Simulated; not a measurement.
# Rh3V, PBE +U with spin-orbit coupling: a self-consistent calculation at fixed positions

Program: an electronic-structure code (development build), plane waves with its own PAW datasets. The cell is a known structure type with other elements put in, then strained and with its atoms displaced. It was generated, and needn't be a real material.

## Input

Lengths are in Å, energies in eV and positions fractional. Keys for the starting density, mixing and convergence are left out.

```yaml
crystal:
  lattice:
    - [3.60784, -0.00087, 0.056263]
    - [-0.00087, 3.783308, -0.092349]
    - [0.056263, -0.092349, 3.653292]
  atoms:
    - { symbol: Rh, position: [0.004772, 0.510907, 0.502533], spin: 1, spin_axis: [0.01539, -0.02527, 0.99956] }
    - { symbol: Rh, position: [0.507034, 0.994461, 0.509821], spin: -1, spin_axis: [0.01539, -0.02527, 0.99956] }
    - { symbol: Rh, position: [0.51834, 0.513492, 0.984126], spin: 1, spin_axis: [0.01539, -0.02527, 0.99956] }
    - { symbol: V, position: [0.992112, 0.997897, 0.996081], spin: -2, spin_axis: [0.01539, -0.02527, 0.99956] }
kpoints:
  mp_grid: { grid: [5, 5, 5], shift: [0.5, 0.5, 0.0] }
magnetization:
  noncollinear: true
  spin_orbit: true
scf:
  occupations: { method: fermi_dirac }
hamiltonian:
  pseudopotentials: { kind: paw_fr }
  xc: pbe
  hubbard:
    projectors: all-electron-ortho-atomic
    sites: [{ species: V, l: d, u_eff: 3.81 }]
basis:
  ecutwfc: 420
```

## Result

- Free energy: -22123.0850 eV per cell, -5530.7712 eV per atom (its zero depends on the PAW datasets)
- Energy extrapolated to zero smearing: -22123.0332 eV per cell
- Valence electrons: 64
- k-points at the start of the run: 125
- Spin: spinor wavefunctions
- Total spin moment of the cell: about (0.0, -0.9, -0.5) μB

Electrons near each atom are the smooth valence density's integral over a sphere (radii in Å: Rh 1.40, V 1.40). The spheres may overlap, only waves up to 11 Å⁻¹ are summed, and the values aren't ionic charges. The spin moments are the program's own, under a smooth weight round each atom that overlaps its neighbours', so an atom can show some of a neighbour's spin and they needn't add up to the total.

| Atom | Electrons | Spin moment (x, y, z), μB |
|---|---|---|
| Rh 1 | 16.83 | 0.00, 0.16, 0.08 |
| Rh 2 | 16.82 | 0.01, 0.22, 0.11 |
| Rh 3 | 16.84 | 0.01, 0.24, 0.12 |
| V 4 | 12.72 | -0.04, -1.41, -0.72 |

Eigenvalues of the Hubbard occupation matrices (spin and orbital together):

- V 4 3d: 0.15 0.18 0.18 0.20 0.20 0.29 0.46 0.65 0.68 0.79

Long-wave Fourier components of the smooth valence density, as the integral over the cell of the density times exp(-iG·r), in electrons:

| h k l | d, Å | Re | Im |
|---|---|---|---|
| 0 1 0 | 3.780 | -2.88 | 2.50 |
| 0 0 1 | 3.649 | -2.91 | 2.42 |
| 1 0 0 | 3.607 | -2.74 | 2.06 |
| 0 1 -1 | 2.693 | -1.85 | 0.25 |
| 1 1 0 | 2.610 | -2.09 | -0.37 |
| 1 -1 0 | 2.608 | -1.91 | 0.36 |
| 1 0 1 | 2.606 | -1.99 | 0.15 |
| 0 1 1 | 2.562 | -1.93 | -0.38 |
| 1 0 -1 | 2.526 | -1.62 | 2.41 |
| 1 -1 1 | 2.181 | 28.8 | 0.02 |
| 1 1 -1 | 2.135 | 27.7 | -2.14 |
| 1 1 1 | 2.111 | 27.5 | -1.53 |
| 1 -1 -1 | 2.067 | 26.7 | -0.57 |
| 0 2 0 | 1.890 | 23.3 | -1.29 |

This state isn't known to be the ground state.
